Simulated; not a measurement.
# Co4N8C4, BLYP +U: a self-consistent calculation at fixed positions

Program: an electronic-structure code (development build), plane waves with its own PAW datasets. The cell is a slab in vacuum. It was generated, and needn't be a real material.

## Input

Lengths are in Å, energies in eV and positions fractional. Keys for the starting density, mixing and convergence are left out.

```yaml
crystal:
  lattice:
    - [3.31159, 0.0, 0.0]
    - [0.043918, -9.706247, 0.0]
    - [0.0, 0.0, 16.473174]
  atoms:
    - { symbol: Co, position: [0.28273, 0.51444, 0.096951], spin: 1.5 }
    - { symbol: Co, position: [0.760013, 0.522066, 0.261641], spin: 1.5 }
    - { symbol: Co, position: [0.235113, 0.018574, 0.092581], spin: 1.5 }
    - { symbol: Co, position: [0.746228, 0.022607, 0.264902], spin: 1.5 }
    - { symbol: "N", position: [0.753301, 0.399359, 0.033407] }
    - { symbol: "N", position: [0.285134, 0.4156, 0.209646] }
    - { symbol: "N", position: [0.749301, 0.892813, 0.153384] }
    - { symbol: "N", position: [0.21786, 0.925247, 0.326209] }
    - { symbol: "N", position: [0.755798, 0.118236, 0.02786] }
    - { symbol: "N", position: [0.255818, 0.146575, 0.204692] }
    - { symbol: "N", position: [0.748492, 0.639046, 0.135476] }
    - { symbol: "N", position: [0.260408, 0.662606, 0.322251] }
    - { symbol: C, position: [0.738601, 0.263298, 0.026581] }
    - { symbol: C, position: [0.238076, 0.273751, 0.192826] }
    - { symbol: C, position: [0.767946, 0.767704, 0.144082] }
    - { symbol: C, position: [0.246932, 0.794348, 0.319623] }
kpoints:
  mp_grid: { grid: [5, 2, 1], shift: [0.5, 0.0, 0.0] }
magnetization:
  spin_polarized: true
scf:
  occupations: { method: gaussian, width: 0.0105 }
hamiltonian:
  pseudopotentials: { kind: paw }
  xc: blyp
  hubbard:
    projectors: all-electron-ortho-atomic
    sites: [{ species: Co, l: d, u_eff: 3.98 }]
basis:
  ecutwfc: 420
```

## Result

- Free energy: -24615.0567 eV per cell, -1538.4410 eV per atom (its zero depends on the PAW datasets)
- Energy extrapolated to zero smearing: -24615.0567 eV per cell
- Valence electrons: 124
- k-points at the start of the run: 6
- Spin: collinear
- Total spin moment of the cell: about 12.0 μB

Electrons near each atom are the smooth valence density's integral over a sphere (radii in Å: Co 1.39, N 1.02, C 1.06). The spheres may overlap, only waves up to 11 Å⁻¹ are summed, and the values aren't ionic charges. The spin moments are the program's own, from other spheres that don't overlap.

| Atom | Electrons | Spin moment, μB |
|---|---|---|
| Co 1 | 16.19 | 2.50 |
| Co 2 | 15.94 | 2.52 |
| Co 3 | 15.99 | 2.53 |
| Co 4 | 16.03 | 2.50 |
| N 5 | 5.06 | 0.05 |
| N 6 | 5.07 | 0.07 |
| N 7 | 5.35 | 0.05 |
| N 8 | 5.21 | 0.07 |
| N 9 | 4.95 | 0.08 |
| N 10 | 5.27 | 0.04 |
| N 11 | 5.31 | 0.05 |
| N 12 | 5.13 | 0.06 |
| C 13 | 4.36 | 0.02 |
| C 14 | 4.59 | 0.02 |
| C 15 | 5.11 | 0.02 |
| C 16 | 4.88 | 0.01 |

Long-wave Fourier components of the smooth valence density, as the integral over the cell of the density times exp(-iG·r), in electrons:

| h k l | d, Å | Re | Im |
|---|---|---|---|
| 0 0 1 | 16.473 | 44.9 | -91.0 |
| 0 1 0 | 9.706 | 1.43 | 0.08 |
| 0 1 1 | 8.363 | 3.49 | -12.1 |
| 0 1 -1 | 8.363 | -7.71 | -9.79 |
| 0 0 2 | 8.237 | -29.5 | -38.8 |
| 0 1 2 | 6.280 | -7.30 | -5.66 |
| 0 1 -2 | 6.280 | 6.28 | -12.9 |
| 0 0 3 | 5.491 | 2.89 | -1.54 |
| 0 2 0 | 4.853 | 49.3 | -11.6 |
| 0 1 3 | 4.779 | 6.46 | -0.69 |
| 0 1 -3 | 4.779 | 1.49 | -0.21 |
| 0 2 1 | 4.655 | 9.39 | -42.7 |
| 0 2 -1 | 4.655 | 27.2 | 33.6 |
| 0 2 2 | 4.181 | -18.9 | -14.7 |

A later search on this cell and these settings reached a state 16 meV per atom lower, so the state above isn't the ground state.
